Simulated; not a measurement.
# W2Rh6, r2SCAN: a self-consistent calculation at fixed positions

Program: an electronic-structure code (development build), plane waves with its own PAW datasets. The cell is strained, with displaced atoms. It was generated, and needn't be a real material.

## Input

Lengths are in Å, energies in eV and positions fractional. Keys for the starting density, mixing and convergence are left out.

```yaml
crystal:
  lattice:
    - [5.434704, -0.11002, -0.053643]
    - [-2.812632, 4.815314, -0.078214]
    - [-0.042792, -0.096752, 4.236541]
  atoms:
    - { symbol: W, position: [0.32619, 0.631988, 0.240918] }
    - { symbol: W, position: [0.659718, 0.331911, 0.740157] }
    - { symbol: Rh, position: [0.821039, 0.650658, 0.285524] }
    - { symbol: Rh, position: [0.193659, 0.830966, 0.727307] }
    - { symbol: Rh, position: [0.347892, 0.169438, 0.308235] }
    - { symbol: Rh, position: [0.183733, 0.33198, 0.743214] }
    - { symbol: Rh, position: [0.812391, 0.178716, 0.248568] }
    - { symbol: Rh, position: [0.660689, 0.811352, 0.746871] }
kpoints:
  mp_grid: { grid: [4, 4, 4], shift: [0.5, 0.0, 0.0] }
magnetization:
  spin_polarized: false
scf:
  occupations: { method: gaussian, width: 0.1598 }
  lower_state_search: "off"
hamiltonian:
  pseudopotentials: { kind: paw }
  xc: r2scan
basis:
  ecutwfc: 500
```

## Result

- Free energy: -59286.2428 eV per cell, -7410.7803 eV per atom (its zero depends on the PAW datasets)
- Energy extrapolated to zero smearing: -59286.2033 eV per cell
- Valence electrons: 130
- k-points at the start of the run: 32
- Spin: not polarised

Electrons near each atom are the smooth valence density's integral over a sphere (radii in Å: W 1.40, Rh 1.40). The spheres may overlap, only waves up to 11 Å⁻¹ are summed, and the values aren't ionic charges.

| Atom | Electrons |
|---|---|
| W 1 | 12.68 |
| W 2 | 12.89 |
| Rh 3 | 16.78 |
| Rh 4 | 16.72 |
| Rh 5 | 16.98 |
| Rh 6 | 16.80 |
| Rh 7 | 16.70 |
| Rh 8 | 16.70 |

Long-wave Fourier components of the smooth valence density, as the integral over the cell of the density times exp(-iG·r), in electrons:

| h k l | d, Å | Re | Im |
|---|---|---|---|
| 1 -1 0 | 4.801 | 2.27 | -1.91 |
| 0 1 0 | 4.754 | -2.53 | -1.89 |
| 1 0 0 | 4.635 | -4.13 | -0.40 |
| 0 0 1 | 4.233 | -10.4 | 1.07 |
| 0 1 -1 | 3.235 | 7.19 | -1.04 |
| 1 0 -1 | 3.190 | -8.73 | 3.27 |
| 1 -1 1 | 3.181 | -8.49 | 10.1 |
| 1 -1 -1 | 3.168 | 3.90 | 4.64 |
| 0 1 1 | 3.092 | -9.32 | 2.90 |
| 1 0 1 | 3.064 | 10.1 | 0.89 |
| 1 -2 0 | 2.787 | -6.74 | -3.68 |
| 2 -1 0 | 2.715 | -5.63 | 0.43 |
| 1 1 0 | 2.690 | -6.53 | -0.34 |
| 2 -2 0 | 2.400 | -24.5 | 3.39 |

This state isn't known to be the ground state.
